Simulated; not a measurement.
# Fe2Al4O8, r2SCAN: a self-consistent calculation at fixed positions

Program: an electronic-structure code (development build), plane waves with its own PAW datasets. The cell is strained, with displaced atoms. It was generated, and needn't be a real material.

## Input

Lengths are in Å, energies in eV and positions fractional. Keys for the starting density, mixing and convergence are left out.

```yaml
crystal:
  lattice:
    - [-0.090565, 4.216624, 3.996812]
    - [4.266834, -0.073166, 3.979413]
    - [4.312361, 4.244752, -0.118693]
  atoms:
    - { symbol: Fe, position: [0.135961, 0.118638, 0.104743] }
    - { symbol: Fe, position: [0.88727, 0.854761, 0.871665] }
    - { symbol: Al, position: [0.49089, 0.499473, 0.492916] }
    - { symbol: Al, position: [0.000726, 0.489412, 0.494999] }
    - { symbol: Al, position: [0.527867, 0.522069, 0.969703] }
    - { symbol: Al, position: [0.480516, 0.018551, 0.504809] }
    - { symbol: O, position: [0.248988, 0.26598, 0.26915] }
    - { symbol: O, position: [0.31045, 0.745219, 0.739478] }
    - { symbol: O, position: [0.260549, 0.262153, 0.709886] }
    - { symbol: O, position: [0.717171, 0.286309, 0.756552] }
    - { symbol: O, position: [0.728627, 0.259221, 0.241892] }
    - { symbol: O, position: [0.749079, 0.724185, 0.750075] }
    - { symbol: O, position: [0.258808, 0.707138, 0.244005] }
    - { symbol: O, position: [0.783465, 0.753593, 0.241673] }
kpoints:
  mp_grid: { grid: [4, 4, 4], shift: [0.5, 0.5, 0.5] }
magnetization:
  spin_polarized: false
scf:
  occupations: { method: fermi_dirac }
  lower_state_search: "off"
hamiltonian:
  pseudopotentials: { kind: paw }
  xc: r2scan
basis:
  ecutwfc: 500
```

## Result

- Free energy: -15690.1215 eV per cell, -1120.7230 eV per atom (its zero depends on the PAW datasets)
- Energy extrapolated to zero smearing: -15690.0107 eV per cell
- Valence electrons: 92
- k-points at the start of the run: 32
- Spin: not polarised

Electrons near each atom are the smooth valence density's integral over a sphere (radii in Å: Fe 1.40, Al 1.40, O 0.95). The spheres may overlap, only waves up to 11 Å⁻¹ are summed, and the values aren't ionic charges.

| Atom | Electrons |
|---|---|
| Fe 1 | 15.70 |
| Fe 2 | 15.99 |
| Al 3 | 2.57 |
| Al 4 | 2.96 |
| Al 5 | 3.59 |
| Al 6 | 3.03 |
| O 7 | 5.77 |
| O 8 | 5.84 |
| O 9 | 5.85 |
| O 10 | 5.76 |
| O 11 | 5.75 |
| O 12 | 5.88 |
| O 13 | 5.79 |
| O 14 | 5.73 |

Long-wave Fourier components of the smooth valence density, as its integral over the cell times exp(-iG·r), in electrons:

| h k l | d, Å | Re | Im |
|---|---|---|---|
| 0 0 1 | 4.939 | 16.1 | 1.46 |
| 1 0 0 | 4.890 | 13.2 | -1.25 |
| 0 1 0 | 4.865 | 10.7 | 1.38 |
| 1 1 1 | 4.752 | -8.59 | -1.88 |
| 0 1 1 | 4.333 | -0.10 | 1.47 |
| 1 0 1 | 4.266 | 1.02 | -0.54 |
| 1 1 0 | 4.045 | -1.22 | 0.79 |
| 1 -1 0 | 3.057 | 23.7 | -4.23 |
| 1 1 2 | 3.023 | -22.8 | -3.85 |
| 1 0 -1 | 3.006 | 23.2 | 2.65 |
| 0 1 -1 | 2.972 | 22.9 | 2.34 |
| 1 2 1 | 2.910 | -23.0 | -1.19 |
| 2 1 1 | 2.900 | -23.1 | -1.94 |
| 1 -1 -1 | 2.618 | 12.5 | -4.10 |

This state isn't known to be the ground state.
